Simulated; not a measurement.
# As2O6Ba6B2, r2SCAN: a self-consistent calculation at fixed positions

Program: an electronic-structure code (development build), plane waves with its own PAW datasets. The cell is strained, with displaced atoms. It was generated, and needn't be a real material.

## Input

Lengths are in Å, energies in eV and positions fractional. Keys for the starting density, mixing and convergence are left out.

```yaml
crystal:
  lattice:
    - [5.55476, -0.013268, -0.042133]
    - [-2.78887, 4.882823, 0.069161]
    - [-0.103703, 0.136687, 13.447368]
  atoms:
    - { symbol: As, position: [0.996441, 0.992864, 0.999223] }
    - { symbol: As, position: [0.000681, 0.009618, 0.498033] }
    - { symbol: O, position: [0.514208, 0.051752, 0.247863] }
    - { symbol: O, position: [0.478133, 0.52841, 0.746184] }
    - { symbol: O, position: [0.954359, 0.48038, 0.255216] }
    - { symbol: O, position: [0.482466, 0.970228, 0.752507] }
    - { symbol: O, position: [0.533794, 0.479338, 0.249819] }
    - { symbol: O, position: [0.033226, 0.528119, 0.745024] }
    - { symbol: Ba, position: [0.344366, 0.664471, 0.100975] }
    - { symbol: Ba, position: [0.671673, 0.324697, 0.602379] }
    - { symbol: Ba, position: [0.320067, 0.660455, 0.402656] }
    - { symbol: Ba, position: [0.664605, 0.322464, 0.899259] }
    - { symbol: B, position: [0.333003, 0.662417, 0.749211] }
    - { symbol: B, position: [0.658951, 0.331444, 0.249938] }
    - { symbol: Ba, position: [0.995812, 0.988891, 0.243969] }
    - { symbol: Ba, position: [0.999169, 0.996001, 0.746108] }
kpoints:
  mp_grid: { grid: [4, 4, 2], shift: [0.5, 0.5, 0.5] }
magnetization:
  spin_polarized: false
scf:
  occupations: { method: fermi_dirac, width: 0.096 }
  lower_state_search: "off"
hamiltonian:
  pseudopotentials: { kind: paw }
  xc: r2scan
basis:
  ecutwfc: 500
```

## Result

- Free energy: -49265.0279 eV per cell, -3079.0642 eV per atom (its zero depends on the PAW datasets)
- Energy extrapolated to zero smearing: -49265.0279 eV per cell
- Valence electrons: 132
- k-points at the start of the run: 16
- Spin: not polarised

Electrons near each atom are the smooth valence density's integral over a sphere (radii in Å: As 1.40, O 0.95, Ba 1.40, B 1.15). The spheres may overlap, only waves up to 11 Å⁻¹ are summed, and the values aren't ionic charges.

| Atom | Electrons |
|---|---|
| As 1 | 14.07 |
| As 2 | 14.07 |
| O 3 | 5.89 |
| O 4 | 5.90 |
| O 5 | 5.85 |
| O 6 | 5.80 |
| O 7 | 5.94 |
| O 8 | 5.83 |
| Ba 9 | 7.35 |
| Ba 10 | 7.37 |
| Ba 11 | 7.35 |
| Ba 12 | 7.36 |
| B 13 | 4.72 |
| B 14 | 5.46 |
| Ba 15 | 7.40 |
| Ba 16 | 7.41 |

Long-wave Fourier components of the smooth valence density, as the integral over the cell of the density times exp(-iG·r), in electrons:

| h k l | d, Å | Re | Im |
|---|---|---|---|
| 0 0 1 | 13.444 | -0.32 | 0.10 |
| 0 0 2 | 6.722 | -17.7 | -0.91 |
| 0 1 0 | 4.875 | 13.3 | -0.40 |
| 1 -1 0 | 4.836 | 12.3 | -1.16 |
| 1 0 0 | 4.817 | 13.1 | 1.17 |
| 0 1 1 | 4.613 | 4.20 | 1.90 |
| 1 -1 -1 | 4.584 | -1.39 | -0.05 |
| 0 1 -1 | 4.554 | -2.28 | 0.60 |
| 1 0 -1 | 4.539 | 2.08 | 0.73 |
| 1 0 1 | 4.530 | -4.24 | 0.69 |
| 1 -1 1 | 4.517 | 3.00 | -1.80 |
| 0 0 3 | 4.481 | 0.53 | -0.36 |
| 0 1 2 | 3.985 | 23.1 | -0.27 |
| 1 -1 -2 | 3.969 | 22.3 | 3.67 |

This state isn't known to be the ground state.
